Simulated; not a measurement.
# O6Hg3Cs6, PBE: a self-consistent calculation at fixed positions

Program: an electronic-structure code (development build), plane waves with its own PAW datasets. The cell is a slab in vacuum. It was generated, and needn't be a real material.

## Input

Lengths are in Å, energies in eV and positions fractional. Keys for the starting density, mixing and convergence are left out.

```yaml
crystal:
  lattice:
    - [4.342381, 0.0, 0.0]
    - [2.279199, 7.472167, 0.0]
    - [0.0, 0.0, 28.01962743]
  atoms:
    - { symbol: O, position: [0.157208, 0.742749, 0.286126] }
    - { symbol: O, position: [0.040112, 0.922112, 0.44258898] }
    - { symbol: O, position: [0.854759, 0.074758, 0.58155816] }
    - { symbol: O, position: [0.75691, 0.453391, 0.38989219] }
    - { symbol: O, position: [0.722147, 0.610372, 0.55144207] }
    - { symbol: O, position: [0.679496, 0.761362, 0.69602809] }
    - { symbol: Hg, position: [0.915152, 0.205336, 0.41878616] }
    - { symbol: Hg, position: [0.873132, 0.344493, 0.56746294] }
    - { symbol: Hg, position: [0.765963, 0.510451, 0.713874] }
    - { symbol: Cs, position: [0.312584, 0.368013, 0.32620758] }
    - { symbol: Cs, position: [0.236453, 0.54431, 0.47255488] }
    - { symbol: Cs, position: [0.140585, 0.745372, 0.6224382] }
    - { symbol: Cs, position: [0.639768, 0.757073, 0.36139498] }
    - { symbol: Cs, position: [0.53982, 0.975563, 0.51789976] }
    - { symbol: Cs, position: [0.457403, 0.133273, 0.66434767] }
kpoints:
  mp_grid: { grid: [4, 3, 1], shift: [0.0, 0.0, 0.0] }
magnetization:
  spin_polarized: false
scf:
  occupations: { method: fermi_dirac }
hamiltonian:
  pseudopotentials: { kind: paw }
  xc: pbe
basis:
  ecutwfc: 420
efield:
  axis: 3
  dipole_correction: true
  amplitude: -0.007
```

## Result

- Free energy: -78863.8344 eV per cell, -5257.5890 eV per atom (its zero depends on the PAW datasets)
- Energy extrapolated to zero smearing: -78863.6437 eV per cell
- Valence electrons: 150
- k-points at the start of the run: 7
- Spin: not polarised

Electrons near each atom are the smooth valence density's integral over a sphere (radii in Å: O 0.95, Hg 1.40, Cs 1.40). The spheres may overlap, only waves up to 11 Å⁻¹ are summed, and the values aren't ionic charges.

| Atom | Electrons |
|---|---|
| O 1 | 5.29 |
| O 2 | 5.44 |
| O 3 | 5.53 |
| O 4 | 5.59 |
| O 5 | 5.52 |
| O 6 | 5.54 |
| Hg 7 | 18.64 |
| Hg 8 | 18.64 |
| Hg 9 | 18.67 |
| Cs 10 | 6.71 |
| Cs 11 | 6.70 |
| Cs 12 | 6.73 |
| Cs 13 | 6.74 |
| Cs 14 | 6.75 |
| Cs 15 | 6.70 |

Long-wave Fourier components of the smooth valence density, as its integral over the cell times exp(-iG·r), in electrons:

| h k l | d, Å | Re | Im |
|---|---|---|---|
| 0 0 1 | 28.020 | -103 | 15.2 |
| 0 0 2 | 14.010 | 15.1 | -6.31 |
| 0 0 3 | 9.340 | 24.2 | -11.6 |
| 0 1 0 | 7.472 | -22.6 | -10.2 |
| 0 1 1 | 7.220 | 4.91 | 4.24 |
| 0 1 -1 | 7.220 | 9.94 | 25.9 |
| 0 0 4 | 7.005 | -8.37 | 8.59 |
| 0 1 2 | 6.593 | 19.1 | -15.0 |
| 0 1 -2 | 6.593 | 10.5 | -23.4 |
| 0 1 3 | 5.835 | -14.6 | 13.4 |
| 0 1 -3 | 5.835 | -8.22 | 2.68 |
| 0 0 5 | 5.604 | -0.77 | 13.7 |
| 0 1 4 | 5.110 | -9.90 | 17.1 |
| 0 1 -4 | 5.110 | -8.13 | 8.60 |

This state isn't known to be the ground state.
